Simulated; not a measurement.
# Zn2Na2Sb2, a composed functional: a self-consistent calculation at fixed positions

Program: an electronic-structure code (development build), plane waves with its own PAW datasets. The cell is a slab in vacuum. It was generated, and needn't be a real material.

## Input

Lengths are in Å, energies in eV and positions fractional. Keys for the starting density, mixing and convergence are left out.

```yaml
crystal:
  lattice:
    - [8.731957, 0.0, 0.0]
    - [0.035366, -4.521776, 0.0]
    - [0.0, 0.0, 14.627869]
  atoms:
    - { symbol: Zn, position: [0.669043, 0.266716, 0.162308] }
    - { symbol: Zn, position: [0.530315, 0.734284, 0.034534] }
    - { symbol: Na, position: [0.29109, 0.257376, 0.128228] }
    - { symbol: Na, position: [0.917338, 0.749342, 0.06973] }
    - { symbol: Sb, position: [0.957811, 0.260184, 0.22855] }
    - { symbol: Sb, position: [0.500613, 0.731158, 0.215215] }
kpoints:
  mp_grid: { grid: [2, 4, 1], shift: [0.0, 0.0, 0.0] }
magnetization:
  spin_polarized: false
scf:
  occupations: { method: fermi_dirac }
  lower_state_search: "off"
hamiltonian:
  pseudopotentials: { kind: paw }
  xc:
    exchange: { pbe: { weight: 1.0, kappa: 0.647, mu: 0.2441 } }
    correlation: { pbe: { weight: 1.0, beta: 0.0361 } }
basis:
  ecutwfc: 420
```

## Result

- Free energy: -22683.9987 eV per cell, -3780.6665 eV per atom (its zero depends on the PAW datasets)
- Energy extrapolated to zero smearing: -22683.9085 eV per cell
- Valence electrons: 72
- k-points at the start of the run: 6
- Spin: not polarised

Electrons near each atom are the smooth valence density's integral over a sphere (radii in Å: Zn 1.40, Na 1.40, Sb 1.40). The spheres may overlap, only waves up to 11 Å⁻¹ are summed, and the values aren't ionic charges.

| Atom | Electrons |
|---|---|
| Zn 1 | 11.10 |
| Zn 2 | 10.97 |
| Na 3 | 8.23 |
| Na 4 | 8.19 |
| Sb 5 | 12.96 |
| Sb 6 | 13.09 |

Long-wave Fourier components of the smooth valence density, as its integral over the cell times exp(-iG·r), in electrons:

| h k l | d, Å | Re | Im |
|---|---|---|---|
| 0 0 1 | 14.628 | 36.7 | -51.5 |
| 1 0 0 | 8.732 | -12.0 | 11.9 |
| 1 0 1 | 7.497 | -1.47 | 11.5 |
| 1 0 -1 | 7.497 | -18.1 | 0.28 |
| 0 0 2 | 7.314 | -15.4 | -38.7 |
| 1 0 2 | 5.607 | 2.32 | 4.98 |
| 1 0 -2 | 5.607 | -8.43 | -10.4 |
| 0 0 3 | 4.876 | -18.2 | 0.75 |
| 0 1 0 | 4.522 | -4.54 | -0.04 |
| 2 0 0 | 4.366 | 22.5 | 3.73 |
| 0 1 1 | 4.320 | -10.8 | 10.3 |
| 0 1 -1 | 4.320 | 6.48 | 3.54 |
| 1 0 3 | 4.257 | 0.62 | 0.30 |
| 1 0 -3 | 4.257 | 4.75 | -4.08 |

This state isn't known to be the ground state.
